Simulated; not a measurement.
# Si4Au4Yb4, PBE +U: a self-consistent calculation at fixed positions

Program: an electronic-structure code (development build), plane waves with its own PAW datasets. The cell matches entry 8103429 of the Crystallography Open Database, at 0.999 times its volume per atom.

## Input

Lengths are in Å, energies in eV and positions fractional. Keys for the starting density, mixing and convergence are left out.

```yaml
crystal:
  lattice:
    - [0.0, 7.02110685, 0.0]
    - [2.19790736, -3.51055343, 3.78497943]
    - [-4.39581473, 0.0, 7.56995886]
  atoms:
    - { symbol: Si, position: [0.4855, 0.341, 0.1705] }
    - { symbol: Si, position: [0.9855, 0.341, 0.6705] }
    - { symbol: Si, position: [0.3555, 0.341, 0.6705] }
    - { symbol: Si, position: [0.8555, 0.341, 0.1705] }
    - { symbol: Au, position: [0.22465, 0.0057, 0.00285] }
    - { symbol: Au, position: [0.72465, 0.0057, 0.50285] }
    - { symbol: Au, position: [0.28105, 0.0057, 0.50285] }
    - { symbol: Au, position: [0.78105, 0.0057, 0.00285] }
    - { symbol: Yb, position: [0.31855, 0.6371, 0.31855], spin: 1.0 }
    - { symbol: Yb, position: [0.81855, 0.6371, 0.81855], spin: 1.0 }
    - { symbol: Yb, position: [0.35385, 0.7077, 0.85385], spin: 1.0 }
    - { symbol: Yb, position: [0.85385, 0.7077, 0.35385], spin: 1.0 }
kpoints:
  mp_grid: { grid: [4, 5, 3], shift: [0.0, 0.5, 0.0] }
magnetization:
  spin_polarized: true
scf:
  occupations: { method: fermi_dirac, width: 0.0191 }
hamiltonian:
  pseudopotentials: { kind: paw }
  xc: pbe
  hubbard:
    projectors: all-electron-ortho-atomic
    sites: [{ species: Yb, l: f, u_eff: 6.22 }]
basis:
  ecutwfc: 420
```

## Result

- Free energy: -110327.1801 eV per cell, -9193.9317 eV per atom (its zero depends on the PAW datasets)
- Energy extrapolated to zero smearing: -110327.1780 eV per cell
- Valence electrons: 188
- k-points at the start of the run: 31
- Spin: collinear, with every site's spin moment under 0.01 μB

Electrons near each atom are the smooth valence density's integral over a sphere (radii in Å: Si 1.40, Au 1.40, Yb 1.40). The spheres may overlap, only waves up to 11 Å⁻¹ are summed, and the values aren't ionic charges.

| Atom | Electrons |
|---|---|
| Si 1 | 3.45 |
| Si 2 | 3.45 |
| Si 3 | 3.45 |
| Si 4 | 3.45 |
| Au 5 | 18.03 |
| Au 6 | 18.03 |
| Au 7 | 18.03 |
| Au 8 | 18.03 |
| Yb 9 | 22.22 |
| Yb 10 | 22.22 |
| Yb 11 | 22.20 |
| Yb 12 | 22.20 |

Long-wave Fourier components of the smooth valence density, as its integral over the cell times exp(-iG·r), in electrons:

| h k l | d, Å | Re | Im |
|---|---|---|---|
| 1 0 1 | 5.148 | -2.56 | -5.31 |
| 1 -1 -1 | 5.148 | -2.56 | 5.31 |
| 0 0 2 | 3.801 | 17.7 | 56.1 |
| 0 1 0 | 3.801 | 17.7 | 56.2 |
| 0 1 2 | 3.785 | 14.7 | -53.1 |
| 1 0 -1 | 3.726 | 6.77 | 0.00 |
| 1 -1 1 | 3.726 | 6.77 | 0.00 |
| 2 -1 0 | 3.511 | 17.9 | 0.00 |
| 1 0 3 | 2.655 | 29.5 | -16.3 |
| 1 -1 -3 | 2.655 | 29.5 | 16.3 |
| 1 1 1 | 2.655 | 29.5 | -16.3 |
| 1 -2 -1 | 2.655 | 29.5 | 16.3 |
| 2 -1 2 | 2.579 | -64.0 | 54.4 |
| 2 -1 -2 | 2.579 | -64.0 | -54.4 |

This state isn't known to be the ground state.
